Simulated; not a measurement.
# Te4K4Mn2, PBE: a self-consistent calculation at fixed positions

Program: an electronic-structure code (development build), plane waves with its own PAW datasets. The cell is strained, with displaced atoms. It was generated, and needn't be a real material.

## Input

Lengths are in Å, energies in eV and positions fractional. Keys for the starting density, mixing and convergence are left out.

```yaml
crystal:
  lattice:
    - [-0.121481, 0.209978, 6.92172]
    - [7.461248, 0.081728, -0.132174]
    - [3.868442, 6.929126, -3.311485]
  atoms:
    - { symbol: Te, position: [0.915409, 0.33618, 0.762166] }
    - { symbol: Te, position: [0.12242, 0.705649, 0.206067] }
    - { symbol: Te, position: [0.567081, 0.117808, 0.193496] }
    - { symbol: Te, position: [0.409581, 0.890338, 0.810975] }
    - { symbol: K, position: [0.168928, 0.163973, 0.335645] }
    - { symbol: K, position: [0.795965, 0.837808, 0.658956] }
    - { symbol: K, position: [0.34593, 0.501238, 0.680817] }
    - { symbol: K, position: [0.637389, 0.464301, 0.317456] }
    - { symbol: Mn, position: [0.264289, 0.023439, 0.989681] }
    - { symbol: Mn, position: [0.718829, 0.955997, 0.997638] }
kpoints:
  mp_grid: { grid: [3, 3, 3], shift: [0.5, 0.0, 0.0] }
magnetization:
  spin_polarized: false
scf:
  occupations: { method: cold, width: 0.0134 }
  lower_state_search: "off"
hamiltonian:
  pseudopotentials: { kind: paw }
  xc: pbe
basis:
  ecutwfc: 420
```

## Result

- Free energy: -41870.6370 eV per cell, -4187.0637 eV per atom (its zero depends on the PAW datasets)
- Energy extrapolated to zero smearing: -41870.6370 eV per cell
- Valence electrons: 130
- k-points at the start of the run: 14
- Spin: not polarised

Electrons near each atom are the smooth valence density's integral over a sphere (radii in Å: Te 1.40, K 1.40, Mn 1.40). The spheres may overlap, only waves up to 11 Å⁻¹ are summed, and the values aren't ionic charges.

| Atom | Electrons |
|---|---|
| Te 1 | 14.10 |
| Te 2 | 14.12 |
| Te 3 | 14.19 |
| Te 4 | 14.27 |
| K 5 | 7.82 |
| K 6 | 7.83 |
| K 7 | 7.84 |
| K 8 | 7.85 |
| Mn 9 | 14.30 |
| Mn 10 | 14.21 |

Long-wave Fourier components of the smooth valence density, as its integral over the cell times exp(-iG·r), in electrons:

| h k l | d, Å | Re | Im |
|---|---|---|---|
| 0 0 1 | 6.982 | 28.6 | 1.28 |
| 0 1 1 | 6.643 | 30.4 | 2.75 |
| 0 1 0 | 6.514 | 29.7 | 0.95 |
| 1 0 0 | 6.350 | -9.66 | -4.42 |
| 1 0 -1 | 6.046 | -3.96 | -5.94 |
| 1 -1 -1 | 5.162 | 8.35 | -2.28 |
| 1 1 0 | 4.978 | -10.7 | -2.28 |
| 1 -1 0 | 4.211 | -23.5 | -1.52 |
| 1 1 1 | 4.174 | 16.8 | -6.80 |
| 1 -1 -2 | 4.093 | 24.1 | -1.55 |
| 0 1 2 | 3.991 | 31.6 | 7.09 |
| 1 0 1 | 3.976 | -10.7 | -0.69 |
| 1 1 -1 | 3.943 | -35.0 | 6.89 |
| 0 1 -1 | 3.907 | 33.2 | 6.02 |

This state isn't known to be the ground state.
